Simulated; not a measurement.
# Au4Ba2P8, LDA: a self-consistent calculation at fixed positions

Program: an electronic-structure code (development build), plane waves with its own PAW datasets. The cell is a slab in vacuum. It was generated, and needn't be a real material.

## Input

Lengths are in Å, energies in eV and positions fractional. Keys for the starting density, mixing and convergence are left out.

```yaml
crystal:
  lattice:
    - [5.592882, 0.0, 0.0]
    - [-1.955546, 11.412254, 0.0]
    - [0.0, 0.0, 21.07371269]
  atoms:
    - { symbol: Au, position: [0.522945, 0.661639, 0.55316118] }
    - { symbol: Au, position: [0.996654, 0.923953, 0.40334611] }
    - { symbol: Au, position: [0.994672, 0.505749, 0.58029569] }
    - { symbol: Au, position: [0.208519, 0.131515, 0.50247058] }
    - { symbol: Ba, position: [0.448706, 0.344087, 0.59623899] }
    - { symbol: Ba, position: [0.103223, 0.826291, 0.53458646] }
    - { symbol: P, position: [0.196067, 0.619593, 0.41825345] }
    - { symbol: P, position: [0.57186, 0.622848, 0.44928716] }
    - { symbol: P, position: [0.578534, 0.935177, 0.44870801] }
    - { symbol: P, position: [0.729639, 0.002759, 0.59665389] }
    - { symbol: P, position: [0.004729, 0.443136, 0.47454649] }
    - { symbol: P, position: [0.615389, 0.445787, 0.44064867] }
    - { symbol: P, position: [0.597056, 0.124332, 0.45614201] }
    - { symbol: P, position: [0.810028, 0.165949, 0.54125054] }
kpoints:
  mp_grid: { grid: [3, 2, 1], shift: [0.5, 0.0, 0.0] }
magnetization:
  spin_polarized: false
scf:
  occupations: { method: fermi_dirac }
  lower_state_search: "off"
hamiltonian:
  pseudopotentials: { kind: paw }
  xc: lda
efield:
  axis: 3
  dipole_correction: true
  amplitude: -0.216
basis:
  ecutwfc: 420
```

## Result

- Free energy: -68822.3785 eV per cell, -4915.8842 eV per atom (its zero depends on the PAW datasets)
- Energy extrapolated to zero smearing: -68822.2312 eV per cell
- Valence electrons: 136
- k-points at the start of the run: 4
- Spin: not polarised

Electrons near each atom are the smooth valence density's integral over a sphere (radii in Å: Au 1.40, Ba 1.40, P 1.39). The spheres may overlap, only waves up to 11 Å⁻¹ are summed, and the values aren't ionic charges.

| Atom | Electrons |
|---|---|
| Au 1 | 17.86 |
| Au 2 | 17.67 |
| Au 3 | 17.82 |
| Au 4 | 17.87 |
| Ba 5 | 7.31 |
| Ba 6 | 7.33 |
| P 7 | 4.30 |
| P 8 | 4.89 |
| P 9 | 4.30 |
| P 10 | 4.22 |
| P 11 | 4.43 |
| P 12 | 4.50 |
| P 13 | 4.73 |
| P 14 | 4.74 |

Long-wave Fourier components of the smooth valence density, as its integral over the cell times exp(-iG·r), in electrons:

| h k l | d, Å | Re | Im |
|---|---|---|---|
| 0 0 1 | 21.074 | -122 | 7.08 |
| 0 1 0 | 11.412 | -0.93 | 9.50 |
| 0 0 2 | 10.537 | 86.9 | -12.6 |
| 0 1 1 | 10.035 | 4.93 | -24.5 |
| 0 1 -1 | 10.035 | -3.80 | 8.99 |
| 0 1 2 | 7.742 | -4.79 | 30.8 |
| 0 1 -2 | 7.742 | 6.26 | -24.7 |
| 0 0 3 | 7.025 | -42.7 | 15.8 |
| 0 1 3 | 5.982 | -1.14 | -26.2 |
| 0 1 -3 | 5.982 | -5.50 | 33.1 |
| 0 2 0 | 5.706 | 21.3 | -13.9 |
| 1 0 0 | 5.513 | 13.1 | -7.28 |
| 0 2 1 | 5.508 | -9.67 | 13.1 |
| 0 2 -1 | 5.508 | -24.8 | 18.5 |

This state isn't known to be the ground state.
